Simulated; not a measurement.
# Pr2Sn2Ce, r2SCAN: a self-consistent calculation at fixed positions

Program: an electronic-structure code (development build), plane waves with its own PAW datasets. The cell is a known structure type with other elements put in, at an estimated volume. It was generated, and needn't be a real material.

## Input

Lengths are in Å, energies in eV and positions fractional. Keys for the starting density, mixing and convergence are left out.

```yaml
crystal:
  lattice:
    - [4.9472053, 0.0, 0.0]
    - [0.0, 4.9472053, 0.0]
    - [0.0, 0.0, 6.7107388]
  atoms:
    - { symbol: Pr, position: [0.0, 0.5, 0.5] }
    - { symbol: Pr, position: [0.5, 0.0, 0.5] }
    - { symbol: Sn, position: [0.5, 0.5, 0.24] }
    - { symbol: Sn, position: [0.5, 0.5, 0.76] }
    - { symbol: Ce, position: [0.0, 0.0, 0.0] }
kpoints:
  mp_grid: { grid: [4, 4, 3], shift: [0.5, 0.5, 0.5] }
magnetization:
  spin_polarized: false
scf:
  occupations: { method: cold, width: 0.0321 }
hamiltonian:
  pseudopotentials: { kind: paw }
  xc: r2scan
basis:
  ecutwfc: 500
```

## Result

- Free energy: -32562.7402 eV per cell, -6512.5480 eV per atom (its zero depends on the PAW datasets)
- Energy extrapolated to zero smearing: -32562.7381 eV per cell
- Valence electrons: 66
- k-points at the start of the run: 24 (the crystal's symmetry wasn't imposed)
- Spin: not polarised

Electrons near each atom are the smooth valence density's integral over a sphere (radii in Å: Pr 1.40, Sn 1.40, Ce 1.40). The spheres may overlap, only waves up to 11 Å⁻¹ are summed, and the values aren't ionic charges.

| Atom | Electrons |
|---|---|
| Pr 1 | 10.52 |
| Pr 2 | 10.52 |
| Sn 3 | 12.41 |
| Sn 4 | 12.41 |
| Ce 5 | 9.12 |

Long-wave Fourier components of the smooth valence density, as its integral over the cell times exp(-iG·r), in electrons:

| h k l | d, Å | Re | Im |
|---|---|---|---|
| 0 0 1 | 6.711 | -10.3 | 0.00 |
| 0 1 0 | 4.947 | -14.5 | 0.00 |
| 1 0 0 | 4.947 | -14.5 | 0.00 |
| 0 1 1 | 3.982 | 5.31 | 0.00 |
| 0 1 -1 | 3.982 | 5.31 | 0.00 |
| 1 0 1 | 3.982 | 5.31 | 0.00 |
| 1 0 -1 | 3.982 | 5.31 | 0.00 |
| 1 1 0 | 3.498 | 10.7 | 0.00 |
| 1 -1 0 | 3.498 | 10.7 | 0.00 |
| 0 0 2 | 3.355 | 0.14 | 0.00 |
| 1 1 1 | 3.102 | 17.4 | 0.00 |
| 1 1 -1 | 3.102 | 17.4 | 0.00 |
| 1 -1 1 | 3.102 | 17.4 | 0.00 |
| 1 -1 -1 | 3.102 | 17.4 | 0.00 |

This state isn't known to be the ground state.
